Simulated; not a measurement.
# Si2YAu2, PBE: a self-consistent calculation at fixed positions

Program: an electronic-structure code (development build), plane waves with its own PAW datasets. The cell is a known structure type with other elements put in, then strained and with its atoms displaced. It was generated, and needn't be a real material.

## Input

Lengths are in Å, energies in eV and positions fractional. Keys for the starting density, mixing and convergence are left out.

```yaml
crystal:
  lattice:
    - [0.062331, 4.340128, -0.068547]
    - [4.124661, 0.062331, -0.042486]
    - [2.144614, 2.283704, -5.203506]
  atoms:
    - { symbol: Si, position: [0.423971, 0.391818, 0.225895] }
    - { symbol: Si, position: [0.655894, 0.584226, 0.795924] }
    - { symbol: "Y", position: [0.99916, 0.977058, 0.005874] }
    - { symbol: Au, position: [0.784372, 0.228794, 0.516498] }
    - { symbol: Au, position: [0.236384, 0.778605, 0.508649] }
kpoints:
  mp_grid: { grid: [5, 5, 4], shift: [0.0, 0.0, 0.0] }
magnetization:
  spin_polarized: false
scf:
  occupations: { method: fermi_dirac }
  lower_state_search: "off"
hamiltonian:
  pseudopotentials: { kind: paw }
  xc: pbe
basis:
  ecutwfc: 420
```

## Result

- Free energy: -31421.2730 eV per cell, -6284.2546 eV per atom (its zero depends on the PAW datasets)
- Energy extrapolated to zero smearing: -31421.2466 eV per cell
- Valence electrons: 57
- k-points at the start of the run: 51
- Spin: not polarised

Electrons near each atom are the smooth valence density's integral over a sphere (radii in Å: Si 1.40, Y 1.40, Au 1.40). The spheres may overlap, only waves up to 11 Å⁻¹ are summed, and the values aren't ionic charges.

| Atom | Electrons |
|---|---|
| Si 1 | 3.68 |
| Si 2 | 3.76 |
| Y 3 | 8.82 |
| Au 4 | 18.06 |
| Au 5 | 18.11 |

Long-wave Fourier components of the smooth valence density, as its integral over the cell times exp(-iG·r), in electrons:

| h k l | d, Å | Re | Im |
|---|---|---|---|
| 0 0 1 | 5.145 | -22.4 | 2.14 |
| 1 0 1 | 4.042 | -1.11 | 1.55 |
| 1 0 0 | 3.953 | 8.26 | 0.51 |
| 0 1 1 | 3.853 | 0.23 | 1.09 |
| 0 1 0 | 3.801 | 7.85 | 0.63 |
| 1 1 1 | 3.032 | -15.9 | 4.00 |
| 1 -1 0 | 2.946 | -15.0 | -0.46 |
| 1 0 2 | 2.732 | 9.28 | -1.44 |
| 0 1 2 | 2.663 | 7.29 | -0.12 |
| 1 1 2 | 2.655 | 24.8 | -4.81 |
| 1 0 -1 | 2.650 | 2.42 | 0.05 |
| 0 1 -1 | 2.612 | 1.00 | 0.64 |
| 0 0 2 | 2.573 | 22.9 | -3.32 |
| 1 1 0 | 2.572 | 24.5 | -1.19 |

This state isn't known to be the ground state.
